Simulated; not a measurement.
# Ir2In4IScSn2, r2SCAN: a self-consistent calculation at fixed positions

Program: an electronic-structure code (development build), plane waves with its own PAW datasets. The cell is a stack of two films. It was generated, and needn't be a real material.

## Input

Lengths are in Å, energies in eV and positions fractional. Keys for the starting density, mixing and convergence are left out.

```yaml
crystal:
  lattice:
    - [4.835938, 0.018172, -0.039411]
    - [2.425965, 4.140601, -0.036452]
    - [-0.108497, -0.053492, 13.130415]
  atoms:
    - { symbol: Ir, position: [0.832823, 0.88059, 0.322771], spin: 1.0 }
    - { symbol: Ir, position: [0.351469, 0.398605, 0.10796], spin: -1.0 }
    - { symbol: In, position: [0.508222, 0.564425, 0.32609] }
    - { symbol: In, position: [0.208268, 0.191368, 0.332169] }
    - { symbol: In, position: [0.661715, 0.716351, 0.111926] }
    - { symbol: In, position: [0.008467, 0.050272, 0.111528] }
    - { symbol: I, position: [0.541321, 0.732368, 0.884666] }
    - { symbol: Sc, position: [0.916914, 0.052178, 0.656113] }
    - { symbol: Sn, position: [0.222971, 0.420416, 0.738629] }
    - { symbol: Sn, position: [0.569191, 0.744176, 0.547487] }
kpoints:
  mp_grid: { grid: [4, 4, 2], shift: [0.0, 0.5, 0.5] }
magnetization:
  spin_polarized: true
scf:
  occupations: { method: fermi_dirac }
hamiltonian:
  pseudopotentials: { kind: paw }
  xc: r2scan
basis:
  ecutwfc: 500
```

## Result

- Free energy: -68088.4403 eV per cell, -6808.8440 eV per atom (its zero depends on the PAW datasets)
- Energy extrapolated to zero smearing: -68088.3371 eV per cell
- Valence electrons: 142
- k-points at the start of the run: 16
- Spin: collinear, with every site's spin moment under 0.01 μB

Electrons near each atom are the smooth valence density's integral over a sphere (radii in Å: Ir 1.40, In 1.40, I 1.40, Sc 1.40, Sn 1.40). The spheres may overlap, only waves up to 11 Å⁻¹ are summed, and the values aren't ionic charges.

| Atom | Electrons |
|---|---|
| Ir 1 | 15.95 |
| Ir 2 | 15.95 |
| In 3 | 11.66 |
| In 4 | 11.63 |
| In 5 | 11.66 |
| In 6 | 11.62 |
| I 7 | 15.05 |
| Sc 8 | 9.38 |
| Sn 9 | 12.19 |
| Sn 10 | 12.15 |

Long-wave Fourier components of the smooth valence density, as its integral over the cell times exp(-iG·r), in electrons:

| h k l | d, Å | Re | Im |
|---|---|---|---|
| 0 0 1 | 13.129 | 5.32 | -26.3 |
| 0 0 2 | 6.564 | -18.3 | -8.68 |
| 0 0 3 | 4.376 | 12.8 | -14.1 |
| 1 1 0 | 4.184 | -4.65 | -6.86 |
| 1 0 0 | 4.163 | -16.9 | 1.06 |
| 0 1 0 | 4.131 | -2.63 | 17.7 |
| 1 1 -1 | 4.007 | -4.70 | 1.67 |
| 1 0 -1 | 3.980 | -10.4 | -4.81 |
| 1 1 1 | 3.965 | 7.20 | -2.26 |
| 1 0 1 | 3.957 | -2.04 | -6.80 |
| 0 1 -1 | 3.950 | -6.77 | 4.45 |
| 0 1 1 | 3.932 | -9.95 | -6.29 |
| 1 1 -2 | 3.558 | -8.73 | -8.44 |
| 1 0 -2 | 3.532 | -10.2 | 18.2 |

This state isn't known to be the ground state.
